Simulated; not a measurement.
# Se2SbK, a composed functional: a self-consistent calculation at fixed positions

Program: an electronic-structure code (development build), plane waves with its own PAW datasets. The cell is a known structure type with other elements put in, then strained and with its atoms displaced. It was generated, and needn't be a real material.

## Input

Lengths are in Å, energies in eV and positions fractional. Keys for the starting density, mixing and convergence are left out.

```yaml
crystal:
  lattice:
    - [-0.016576, 4.071197, -0.063748]
    - [3.408517, -2.049955, 0.030994]
    - [-1.138093, 2.164348, -7.748289]
  atoms:
    - { symbol: Se, position: [0.774982, 0.715729, 0.176106] }
    - { symbol: Se, position: [0.229256, 0.254113, 0.81251] }
    - { symbol: Sb, position: [0.553457, 0.008877, 0.00111] }
    - { symbol: K, position: [0.003924, 0.465172, 0.482378] }
kpoints:
  mp_grid: { grid: [5, 5, 3], shift: [0.5, 0.5, 0.0] }
magnetization:
  spin_polarized: false
scf:
  occupations: { method: fermi_dirac }
  lower_state_search: "off"
hamiltonian:
  pseudopotentials: { kind: paw }
  xc: { exchange: b88, correlation: lda }
basis:
  ecutwfc: 420
```

## Result

- Free energy: -19164.4788 eV per cell, -4791.1197 eV per atom (its zero depends on the PAW datasets)
- Energy extrapolated to zero smearing: -19164.4781 eV per cell
- Valence electrons: 56
- k-points at the start of the run: 38
- Spin: not polarised

Electrons near each atom are the smooth valence density's integral over a sphere (radii in Å: Se 1.40, Sb 1.40, K 1.40). The spheres may overlap, only waves up to 11 Å⁻¹ are summed, and the values aren't ionic charges.

| Atom | Electrons |
|---|---|
| Se 1 | 15.25 |
| Se 2 | 15.19 |
| Sb 3 | 13.16 |
| K 4 | 7.85 |

Long-wave Fourier components of the smooth valence density, as the integral over the cell of the density times exp(-iG·r), in electrons:

| h k l | d, Å | Re | Im |
|---|---|---|---|
| 0 0 1 | 7.714 | 18.1 | -0.51 |
| 0 0 2 | 3.857 | -0.17 | 0.01 |
| 1 -1 1 | 3.479 | 0.11 | 1.69 |
| 1 0 0 | 3.427 | -0.19 | 2.95 |
| 0 1 0 | 3.365 | 1.37 | -1.96 |
| 1 0 1 | 3.358 | 7.94 | 3.25 |
| 1 -1 0 | 3.330 | 7.89 | 1.54 |
| 0 1 -1 | 3.261 | -7.15 | -1.17 |
| 1 -1 2 | 3.034 | -32.1 | 3.34 |
| 1 0 -1 | 2.946 | -31.5 | 4.31 |
| 0 1 1 | 2.933 | 31.7 | 3.49 |
| 1 0 2 | 2.819 | 10.4 | 4.61 |
| 1 -1 -1 | 2.759 | 9.44 | -1.27 |
| 0 1 -2 | 2.739 | -10.2 | -0.66 |

This state isn't known to be the ground state.
